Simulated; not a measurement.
# PuS, r2SCAN: a self-consistent calculation at fixed positions

Program: an electronic-structure code (development build), plane waves with its own PAW datasets. The cell matches entry 1522302 of the Crystallography Open Database, at 1.013 times its volume per atom.

## Input

Lengths are in Å, energies in eV and positions fractional. Keys for the starting density, mixing and convergence are left out.

```yaml
crystal:
  lattice:
    - [0.0, 2.782742, 2.782742]
    - [2.782742, 0.0, 2.782742]
    - [2.782742, 2.782742, 0.0]
  atoms:
    - { symbol: Pu, position: [0.0, 0.0, 0.0] }
    - { symbol: S, position: [0.5, 0.5, 0.5] }
kpoints:
  mp_grid: { grid: [6, 6, 6], shift: [0.0, 0.0, 0.0] }
magnetization:
  spin_polarized: false
scf:
  occupations: { method: fermi_dirac }
  lower_state_search: "off"
hamiltonian:
  pseudopotentials: { kind: paw }
  xc: r2scan
basis:
  ecutwfc: 500
```

## Result

- Free energy: -15985.4582 eV per cell, -7992.7291 eV per atom (its zero depends on the PAW datasets)
- Energy extrapolated to zero smearing: -15985.3168 eV per cell
- Valence electrons: 22
- k-points at the start of the run: 16
- Spin: not polarised

Electrons near each atom are the smooth valence density's integral over a sphere (radii in Å: Pu 1.40, S 1.32). The spheres may overlap, only waves up to 11 Å⁻¹ are summed, and the values aren't ionic charges.

| Atom | Electrons |
|---|---|
| Pu 1 | 13.29 |
| S 2 | 5.59 |

Long-wave Fourier components of the smooth valence density, as the integral over the cell of the density times exp(-iG·r), in electrons:

| h k l | d, Å | Re | Im |
|---|---|---|---|
| 0 0 1 | 3.213 | 5.12 | 0.00 |
| 0 1 0 | 3.213 | 5.12 | 0.00 |
| 1 0 0 | 3.213 | 5.12 | 0.00 |
| 1 1 1 | 3.213 | 5.12 | 0.00 |
| 0 1 1 | 2.783 | 8.96 | 0.00 |
| 1 0 1 | 2.783 | 8.96 | 0.00 |
| 1 1 0 | 2.783 | 8.96 | 0.00 |
| 0 1 -1 | 1.968 | 4.04 | 0.00 |
| 1 0 -1 | 1.968 | 4.04 | 0.00 |
| 1 1 2 | 1.968 | 4.04 | 0.00 |
| 1 2 1 | 1.968 | 4.04 | 0.00 |
| 1 -1 0 | 1.968 | 4.04 | 0.00 |
| 2 1 1 | 1.968 | 4.04 | 0.00 |
| 0 1 2 | 1.678 | 1.80 | 0.00 |

A later search on this cell and these settings reached a state 75 meV per atom lower, so the state above isn't the ground state.
